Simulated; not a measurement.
# In3CoSrPb2Te2, r2SCAN: a self-consistent calculation at fixed positions

Program: an electronic-structure code (development build), plane waves with its own PAW datasets. The cell is a stack of two films. It was generated, and needn't be a real material.

## Input

Lengths are in Å, energies in eV and positions fractional. Keys for the starting density, mixing and convergence are left out.

```yaml
crystal:
  lattice:
    - [4.585992, -0.003725, 0.014182]
    - [0.003725, -4.517835, 0.005019]
    - [0.037177, -0.013157, 12.176873]
  atoms:
    - { symbol: In, position: [0.395768, 0.483826, 0.087641] }
    - { symbol: In, position: [0.879854, 0.006359, 0.08095] }
    - { symbol: In, position: [0.938031, 0.478803, 0.39863] }
    - { symbol: Co, position: [0.945321, 0.470769, 0.160323] }
    - { symbol: Sr, position: [0.352597, 0.027192, 0.321158] }
    - { symbol: Pb, position: [0.653028, 0.47166, 0.604799] }
    - { symbol: Pb, position: [0.14725, 0.972066, 0.853172] }
    - { symbol: Te, position: [0.186219, 0.961045, 0.599119] }
    - { symbol: Te, position: [0.667425, 0.472923, 0.855996] }
kpoints:
  mp_grid: { grid: [4, 4, 2], shift: [0.0, 0.0, 0.0] }
magnetization:
  spin_polarized: false
scf:
  occupations: { method: fermi_dirac, width: 0.0313 }
  lower_state_search: "off"
hamiltonian:
  pseudopotentials: { kind: paw }
  xc: r2scan
basis:
  ecutwfc: 500
```

## Result

- Free energy: -63353.4705 eV per cell, -7039.2745 eV per atom (its zero depends on the PAW datasets)
- Energy extrapolated to zero smearing: -63353.4610 eV per cell
- Valence electrons: 126
- k-points at the start of the run: 20
- Spin: not polarised

Electrons near each atom are the smooth valence density's integral over a sphere (radii in Å: In 1.40, Co 1.39, Sr 1.40, Pb 1.40, Te 1.40). The spheres may overlap, only waves up to 11 Å⁻¹ are summed, and the values aren't ionic charges.

| Atom | Electrons |
|---|---|
| In 1 | 11.62 |
| In 2 | 11.60 |
| In 3 | 11.52 |
| Co 4 | 16.86 |
| Sr 5 | 8.04 |
| Pb 6 | 12.00 |
| Pb 7 | 11.95 |
| Te 8 | 14.12 |
| Te 9 | 14.13 |

Long-wave Fourier components of the smooth valence density, as its integral over the cell times exp(-iG·r), in electrons:

| h k l | d, Å | Re | Im |
|---|---|---|---|
| 0 0 1 | 12.177 | 10.9 | -2.72 |
| 0 0 2 | 6.088 | 3.32 | -16.6 |
| 1 0 0 | 4.586 | 17.7 | 3.75 |
| 0 1 0 | 4.518 | -18.1 | -5.74 |
| 1 0 1 | 4.300 | 3.54 | -6.77 |
| 1 0 -1 | 4.283 | 0.69 | 20.6 |
| 0 1 1 | 4.239 | -10.7 | 9.52 |
| 0 1 -1 | 4.233 | -0.50 | -14.1 |
| 0 0 3 | 4.059 | -17.9 | 0.40 |
| 1 0 2 | 3.674 | -0.85 | -4.23 |
| 1 0 -2 | 3.652 | -0.91 | 5.98 |
| 0 1 2 | 3.632 | 1.59 | 6.20 |
| 0 1 -2 | 3.624 | 2.07 | -3.71 |
| 1 1 0 | 3.221 | 13.9 | -30.0 |

This state isn't known to be the ground state.
